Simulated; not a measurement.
# ZnLa, r2SCAN: a self-consistent calculation at fixed positions

Program: an electronic-structure code (development build), plane waves with its own PAW datasets. The cell is a known structure type with other elements put in, at an estimated volume. It was generated, and needn't be a real material.

## Input

Lengths are in Å, energies in eV and positions fractional. Keys for the starting density, mixing and convergence are left out.

```yaml
crystal:
  lattice:
    - [3.701343, 0.0, 0.0]
    - [0.0, 3.701343, 0.0]
    - [0.0, 0.0, 3.701343]
  atoms:
    - { symbol: Zn, position: [0.0, 0.0, 0.0] }
    - { symbol: La, position: [0.5, 0.5, 0.5] }
kpoints:
  mp_grid: { grid: [5, 5, 5], shift: [0.5, 0.5, 0.5] }
magnetization:
  spin_polarized: false
scf:
  occupations: { method: fermi_dirac }
  lower_state_search: "off"
hamiltonian:
  pseudopotentials: { kind: paw }
  xc: r2scan
basis:
  ecutwfc: 500
```

## Result

- Free energy: -9590.9891 eV per cell, -4795.4945 eV per atom (its zero depends on the PAW datasets)
- Energy extrapolated to zero smearing: -9590.9470 eV per cell
- Valence electrons: 23
- k-points at the start of the run: 10
- Spin: not polarised

Electrons near each atom are the smooth valence density's integral over a sphere (radii in Å: Zn 1.40, La 1.40). The spheres may overlap, only waves up to 11 Å⁻¹ are summed, and the values aren't ionic charges.

| Atom | Electrons |
|---|---|
| Zn 1 | 11.25 |
| La 2 | 8.21 |

Long-wave Fourier components of the smooth valence density, as its integral over the cell times exp(-iG·r), in electrons:

| h k l | d, Å | Re | Im |
|---|---|---|---|
| 0 0 1 | 3.701 | 4.03 | 0.00 |
| 0 1 0 | 3.701 | 4.03 | 0.00 |
| 1 0 0 | 3.701 | 4.03 | 0.00 |
| 0 1 1 | 2.617 | 10.8 | 0.00 |
| 0 1 -1 | 2.617 | 10.8 | 0.00 |
| 1 0 1 | 2.617 | 10.8 | 0.00 |
| 1 0 -1 | 2.617 | 10.8 | 0.00 |
| 1 1 0 | 2.617 | 10.8 | 0.00 |
| 1 -1 0 | 2.617 | 10.8 | 0.00 |
| 1 1 1 | 2.137 | 4.80 | 0.00 |
| 1 1 -1 | 2.137 | 4.80 | 0.00 |
| 1 -1 1 | 2.137 | 4.80 | 0.00 |
| 1 -1 -1 | 2.137 | 4.80 | 0.00 |
| 0 0 2 | 1.851 | 6.97 | 0.00 |

This state isn't known to be the ground state.
